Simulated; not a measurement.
# Fe4Sr3I, a composed functional: a self-consistent calculation at fixed positions

Program: an electronic-structure code (development build), plane waves with its own PAW datasets. The cell is a crystal's, with a point defect. It was generated, and needn't be a real material.

## Input

Lengths are in Å, energies in eV and positions fractional. Keys for the starting density, mixing and convergence are left out.

```yaml
crystal:
  lattice:
    - [7.761264, 0.033506, 0.016712]
    - [0.033506, 7.689635, -0.013041]
    - [0.008356, -0.00652, 3.830342]
  atoms:
    - { symbol: Fe, position: [0.982405, 0.033077, 0.990041] }
    - { symbol: Fe, position: [0.011602, 0.462456, 0.911252] }
    - { symbol: Fe, position: [0.500586, 0.974373, 0.930203] }
    - { symbol: Fe, position: [0.480876, 0.500455, 0.970604] }
    - { symbol: Sr, position: [0.302815, 0.226115, 0.425559] }
    - { symbol: Sr, position: [0.256549, 0.815351, 0.450719] }
    - { symbol: Sr, position: [0.760746, 0.287954, 0.56456] }
    - { symbol: I, position: [0.714821, 0.741379, 0.496211] }
kpoints:
  mp_grid: { grid: [3, 3, 5], shift: [0.0, 0.5, 0.0] }
magnetization:
  spin_polarized: false
scf:
  occupations: { method: fermi_dirac }
  lower_state_search: "off"
hamiltonian:
  pseudopotentials: { kind: paw }
  xc: { exchange: b88, correlation: pbe }
basis:
  ecutwfc: 420
```

## Result

- Free energy: -36145.7243 eV per cell, -4518.2155 eV per atom (its zero depends on the PAW datasets)
- Energy extrapolated to zero smearing: -36145.1713 eV per cell
- Valence electrons: 111
- k-points at the start of the run: 23
- Spin: not polarised

Electrons near each atom are the smooth valence density's integral over a sphere (radii in Å: Fe 1.40, Sr 1.40, I 1.40). The spheres may overlap, only waves up to 11 Å⁻¹ are summed, and the values aren't ionic charges.

| Atom | Electrons |
|---|---|
| Fe 1 | 15.04 |
| Fe 2 | 15.05 |
| Fe 3 | 15.20 |
| Fe 4 | 15.07 |
| Sr 5 | 8.11 |
| Sr 6 | 8.09 |
| Sr 7 | 8.12 |
| I 8 | 14.97 |

Long-wave Fourier components of the smooth valence density, as its integral over the cell times exp(-iG·r), in electrons:

| h k l | d, Å | Re | Im |
|---|---|---|---|
| 1 0 0 | 7.761 | -6.04 | 5.71 |
| 0 1 0 | 7.689 | 1.77 | 2.19 |
| 1 1 0 | 5.486 | -6.97 | -12.4 |
| 1 -1 0 | 5.439 | 6.27 | 7.80 |
| 2 0 0 | 3.881 | 23.3 | 3.83 |
| 0 2 0 | 3.845 | 21.4 | 8.73 |
| 0 0 1 | 3.830 | 19.7 | 13.1 |
| 2 1 0 | 3.477 | 7.72 | -7.09 |
| 1 2 0 | 3.457 | 4.22 | -10.8 |
| 2 -1 0 | 3.452 | -9.29 | 11.3 |
| 1 0 1 | 3.441 | -1.79 | -6.34 |
| 1 -2 0 | 3.433 | -0.01 | -5.88 |
| 0 1 -1 | 3.433 | -2.49 | -5.45 |
| 1 0 -1 | 3.429 | 8.38 | -7.95 |

This state isn't known to be the ground state.
